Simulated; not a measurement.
# MgN2Be2, Hartree-Fock: a self-consistent calculation at fixed positions

Program: an electronic-structure code (development build), plane waves with its own PAW datasets. The cell matches entry 1535035 of the Crystallography Open Database, at 1.019 times its volume per atom.

## Input

Lengths are in Å, energies in eV and positions fractional. Keys for the starting density, mixing and convergence are left out.

```yaml
crystal:
  lattice:
    - [1.486875, 2.575338, 0.0]
    - [-1.486875, 2.575338, 0.0]
    - [0.0, 0.0, 5.119764]
  atoms:
    - { symbol: Mg, position: [0.0, 0.0, 0.0] }
    - { symbol: "N", position: [0.33333, 0.33334, 0.2759] }
    - { symbol: "N", position: [0.66667, 0.66666, 0.7241] }
    - { symbol: Be, position: [0.33333, 0.33334, 0.622] }
    - { symbol: Be, position: [0.66667, 0.66666, 0.378] }
kpoints:
  mp_grid: { grid: [5, 5, 2], shift: [0, 0, 0] }
magnetization:
  spin_polarized: false
scf:
  occupations: { method: fermi_dirac }
hamiltonian:
  pseudopotentials: { kind: paw }
  xc: hf
basis:
  ecutwfc: 420
```

## Result

The hybrid ran on the mesh above. Its free energy and density were then corrected to a 7×7×4 mesh, by adding the change that a PBE run showed between the two meshes.

- Free energy: -2854.2192 eV per cell, -570.8438 eV per atom (its zero depends on the PAW datasets)
- Valence electrons: 24
- k-points at the start of the run: 10
- Spin: not polarised

Electrons near each atom are the smooth valence density's integral over a sphere (radii in Å: Mg 1.40, N 1.02, Be 1.31). The spheres may overlap, only waves up to 11 Å⁻¹ are summed, and the values aren't ionic charges.

| Atom | Electrons |
|---|---|
| Mg 1 | 9.53 |
| N 2 | 5.23 |
| N 3 | 5.23 |
| Be 4 | 3.49 |
| Be 5 | 3.49 |

Long-wave Fourier components of the smooth valence density, as the integral over the cell of the density times exp(-iG·r), in electrons:

| h k l | d, Å | Re | Im |
|---|---|---|---|
| 0 0 1 | 5.120 | 5.27 | 0.00 |
| 0 1 0 | 2.575 | 3.15 | 0.00 |
| 1 0 0 | 2.575 | 3.15 | 0.00 |
| 1 1 0 | 2.575 | 3.15 | 0.00 |
| 0 0 2 | 2.560 | 0.69 | 0.00 |
| 0 1 1 | 2.301 | 2.51 | 0.00 |
| 0 1 -1 | 2.301 | 11.3 | 0.00 |
| 1 0 1 | 2.301 | 2.51 | 0.00 |
| 1 0 -1 | 2.301 | 11.3 | 0.00 |
| 1 1 1 | 2.301 | 11.3 | 0.00 |
| 1 1 -1 | 2.301 | 2.51 | 0.00 |
| 0 1 2 | 1.816 | 7.92 | 0.00 |
| 0 1 -2 | 1.816 | 6.12 | 0.00 |
| 1 0 2 | 1.816 | 7.92 | 0.00 |

This state isn't known to be the ground state.
